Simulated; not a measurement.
# Mg2Cl4, r2SCAN: a self-consistent calculation at fixed positions

Program: an electronic-structure code (development build), plane waves with its own PAW datasets. The cell is a known structure type with other elements put in, then strained and with its atoms displaced. It was generated, and needn't be a real material.

## Input

Lengths are in Å, energies in eV and positions fractional. Keys for the starting density, mixing and convergence are left out.

```yaml
crystal:
  lattice:
    - [5.588886, -0.024311, -0.051639]
    - [-0.024311, 5.622719, -0.012881]
    - [-0.034076, -0.0085, 3.738727]
  atoms:
    - { symbol: Mg, position: [0.006874, 0.013398, 0.964883] }
    - { symbol: Mg, position: [0.507771, 0.465627, 0.452405] }
    - { symbol: Cl, position: [0.301083, 0.287241, 0.019678] }
    - { symbol: Cl, position: [0.17675, 0.790293, 0.528431] }
    - { symbol: Cl, position: [0.705394, 0.701994, 0.982803] }
    - { symbol: Cl, position: [0.81695, 0.200658, 0.49905] }
kpoints:
  mp_grid: { grid: [3, 3, 5], shift: [0.0, 0.5, 0.0] }
magnetization:
  spin_polarized: false
scf:
  occupations: { method: fermi_dirac, width: 0.0308 }
  lower_state_search: "off"
hamiltonian:
  pseudopotentials: { kind: paw }
  xc: r2scan
basis:
  ecutwfc: 500
```

## Result

- Free energy: -8198.8011 eV per cell, -1366.4669 eV per atom (its zero depends on the PAW datasets)
- Energy extrapolated to zero smearing: -8198.8011 eV per cell
- Valence electrons: 48
- k-points at the start of the run: 23
- Spin: not polarised

Electrons near each atom are the smooth valence density's integral over a sphere (radii in Å: Mg 1.40, Cl 1.28). The spheres may overlap, only waves up to 11 Å⁻¹ are summed, and the values aren't ionic charges.

| Atom | Electrons |
|---|---|
| Mg 1 | 9.40 |
| Mg 2 | 9.20 |
| Cl 3 | 6.40 |
| Cl 4 | 6.35 |
| Cl 5 | 6.33 |
| Cl 6 | 6.39 |

Long-wave Fourier components of the smooth valence density, as its integral over the cell times exp(-iG·r), in electrons:

| h k l | d, Å | Re | Im |
|---|---|---|---|
| 0 1 0 | 5.622 | 0.35 | -2.49 |
| 1 0 0 | 5.588 | 1.53 | 0.22 |
| 1 -1 0 | 3.981 | 17.6 | -2.23 |
| 1 1 0 | 3.946 | 16.7 | 0.61 |
| 0 0 1 | 3.738 | 0.18 | 0.14 |
| 1 0 -1 | 3.134 | 8.47 | -4.79 |
| 0 1 -1 | 3.120 | 11.4 | -3.00 |
| 0 1 1 | 3.106 | 7.73 | 4.64 |
| 1 0 1 | 3.081 | 8.40 | 3.30 |
| 0 2 0 | 2.811 | 2.13 | 1.08 |
| 2 0 0 | 2.794 | 4.42 | -1.22 |
| 1 -1 -1 | 2.739 | 11.3 | 2.52 |
| 1 1 -1 | 2.736 | -11.8 | -2.39 |
| 1 -1 1 | 2.712 | 10.7 | 0.66 |

This state isn't known to be the ground state.
